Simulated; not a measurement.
# VF6Cs2Tl, PBE +U: a self-consistent calculation at fixed positions

Program: an electronic-structure code (development build), plane waves with its own PAW datasets. The cell matches entry 1534151 of the Crystallography Open Database, at 1.005 times its volume per atom.

## Input

Lengths are in Å, energies in eV and positions fractional. Keys for the starting density, mixing and convergence are left out.

```yaml
crystal:
  lattice:
    - [0.0, 4.62515632, 4.62515632]
    - [4.62515632, 0.0, 4.62515632]
    - [4.62515632, 4.62515632, 0.0]
  atoms:
    - { symbol: V, position: [0.0, 0.0, 0.0] }
    - { symbol: F, position: [0.79, 0.21, 0.21] }
    - { symbol: F, position: [0.21, 0.79, 0.21] }
    - { symbol: F, position: [0.21, 0.79, 0.79] }
    - { symbol: F, position: [0.79, 0.21, 0.79] }
    - { symbol: F, position: [0.21, 0.21, 0.79] }
    - { symbol: F, position: [0.79, 0.79, 0.21] }
    - { symbol: Cs, position: [0.25, 0.25, 0.25] }
    - { symbol: Cs, position: [0.75, 0.75, 0.75] }
    - { symbol: Tl, position: [0.5, 0.5, 0.5] }
kpoints:
  mp_grid: { grid: [4, 4, 4], shift: [0.0, 0.0, 0.0] }
magnetization:
  spin_polarized: true
scf:
  occupations: { method: fermi_dirac }
hamiltonian:
  pseudopotentials: { kind: paw }
  xc: pbe
  hubbard:
    projectors: all-electron-ortho-atomic
    sites: [{ species: V, l: d, u_eff: 5.91 }]
basis:
  ecutwfc: 420
```

## Result

- Free energy: -30555.4623 eV per cell, -3055.5462 eV per atom (its zero depends on the PAW datasets)
- Energy extrapolated to zero smearing: -30555.4623 eV per cell
- Valence electrons: 86
- k-points at the start of the run: 36 (the crystal's symmetry wasn't imposed)
- Spin: collinear
- Total spin moment of the cell: about 2.0 μB

Electrons near each atom are the smooth valence density's integral over a sphere (radii in Å: V 1.40, F 0.96, Cs 1.40, Tl 1.40). The spheres may overlap, only waves up to 11 Å⁻¹ are summed, and the values aren't ionic charges. The spin moments are the program's own, from other spheres that don't overlap.

| Atom | Electrons | Spin moment, μB |
|---|---|---|
| V 1 | 12.86 | 1.54 |
| F 2 | 6.72 | 0.00 |
| F 3 | 6.72 | 0.00 |
| F 4 | 6.72 | 0.00 |
| F 5 | 6.72 | 0.00 |
| F 6 | 6.72 | 0.00 |
| F 7 | 6.72 | 0.00 |
| Cs 8 | 6.69 | 0.00 |
| Cs 9 | 6.69 | 0.00 |
| Tl 10 | 11.15 | 0.00 |

Eigenvalues of the Hubbard occupation matrices (spin up; spin down):

- V 1 3d: 0.09 0.20 0.20 0.99 0.99; 0.06 0.06 0.07 0.17 0.17

Long-wave Fourier components of the smooth valence density, as its integral over the cell times exp(-iG·r), in electrons:

| h k l | d, Å | Re | Im |
|---|---|---|---|
| 0 0 1 | 5.341 | 10.3 | 0.00 |
| 0 1 0 | 5.341 | 10.3 | 0.00 |
| 1 0 0 | 5.341 | 10.3 | 0.00 |
| 1 1 1 | 5.341 | 10.3 | 0.00 |
| 0 1 1 | 4.625 | 23.4 | 0.00 |
| 1 0 1 | 4.625 | 23.4 | 0.00 |
| 1 1 0 | 4.625 | 23.4 | 0.00 |
| 0 1 -1 | 3.271 | 14.5 | 0.00 |
| 1 0 -1 | 3.271 | 14.4 | 0.00 |
| 1 1 2 | 3.271 | 14.4 | 0.00 |
| 1 -1 0 | 3.271 | 14.5 | 0.00 |
| 1 2 1 | 3.271 | 14.5 | 0.00 |
| 2 1 1 | 3.271 | 14.4 | 0.00 |
| 0 1 2 | 2.789 | -0.73 | 0.00 |

This state isn't known to be the ground state.
